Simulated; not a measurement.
# Cl6Br2SbCd3, a composed functional: a self-consistent calculation at fixed positions

Program: an electronic-structure code (development build), plane waves with its own PAW datasets. The cell is a known structure type with other elements put in, at an estimated volume. It was generated, and needn't be a real material.

## Input

Lengths are in Å, energies in eV and positions fractional. Keys for the starting density, mixing and convergence are left out.

```yaml
crystal:
  lattice:
    - [6.838318, 0.0, 0.0]
    - [1.067428, 6.8399, 0.0]
    - [0.907113, 0.123602, 7.376188]
  atoms:
    - { symbol: Cl, position: [0.71297, 0.69571, 0.44137] }
    - { symbol: Cl, position: [0.28703, 0.30429, 0.55863] }
    - { symbol: Cl, position: [0.84648, 0.2263, 0.49574] }
    - { symbol: Cl, position: [0.15352, 0.7737, 0.50426] }
    - { symbol: Br, position: [0.49223, 0.24783, 0.90691] }
    - { symbol: Br, position: [0.50777, 0.75217, 0.09309] }
    - { symbol: Sb, position: [0.0, 0.5, 0.5] }
    - { symbol: Cd, position: [0.66146, 0.23133, 0.16842] }
    - { symbol: Cd, position: [0.33854, 0.76867, 0.83158] }
    - { symbol: Cd, position: [0.0, 0.0, 0.0] }
    - { symbol: Cl, position: [0.09859, 0.47391, 0.19884] }
    - { symbol: Cl, position: [0.90141, 0.52609, 0.80116] }
kpoints:
  mp_grid: { grid: [3, 3, 3], shift: [0.0, 0.5, 0.5] }
magnetization:
  spin_polarized: false
scf:
  occupations: { method: fermi_dirac, width: 0.0317 }
  lower_state_search: "off"
hamiltonian:
  pseudopotentials: { kind: paw }
  xc: { exchange: { b88: 0.8, rpbe: 0.2 }, correlation: vwn5 }
basis:
  ecutwfc: 420
```

## Result

- Free energy: -43822.2701 eV per cell, -3651.8558 eV per atom (its zero depends on the PAW datasets)
- Energy extrapolated to zero smearing: -43822.2596 eV per cell
- Valence electrons: 131
- k-points at the start of the run: 14
- Spin: not polarised

Electrons near each atom are the smooth valence density's integral over a sphere (radii in Å: Cl 1.28, Br 1.40, Sb 1.40, Cd 1.40). The spheres may overlap, only waves up to 11 Å⁻¹ are summed, and the values aren't ionic charges.

| Atom | Electrons |
|---|---|
| Cl 1 | 6.33 |
| Cl 2 | 6.33 |
| Cl 3 | 6.31 |
| Cl 4 | 6.31 |
| Br 5 | 6.17 |
| Br 6 | 6.17 |
| Sb 7 | 13.63 |
| Cd 8 | 18.68 |
| Cd 9 | 18.68 |
| Cd 10 | 18.67 |
| Cl 11 | 6.34 |
| Cl 12 | 6.34 |

Long-wave Fourier components of the smooth valence density, as its integral over the cell times exp(-iG·r), in electrons:

| h k l | d, Å | Re | Im |
|---|---|---|---|
| 0 0 1 | 7.376 | 13.3 | 0.00 |
| 0 1 0 | 6.839 | -4.76 | 0.00 |
| 1 0 0 | 6.709 | 14.4 | 0.00 |
| 1 0 1 | 5.284 | 9.91 | 0.00 |
| 1 1 0 | 5.198 | 22.0 | 0.00 |
| 0 1 1 | 5.058 | 7.55 | 0.00 |
| 0 1 -1 | 4.974 | 51.0 | 0.00 |
| 1 0 -1 | 4.695 | -35.6 | 0.00 |
| 1 1 1 | 4.474 | 50.1 | 0.00 |
| 1 -1 0 | 4.464 | -28.5 | 0.00 |
| 1 1 -1 | 4.055 | 20.0 | 0.00 |
| 1 -1 1 | 3.939 | 7.86 | 0.00 |
| 1 -1 -1 | 3.709 | 8.98 | 0.00 |
| 0 0 2 | 3.688 | 21.1 | 0.00 |

This state isn't known to be the ground state.
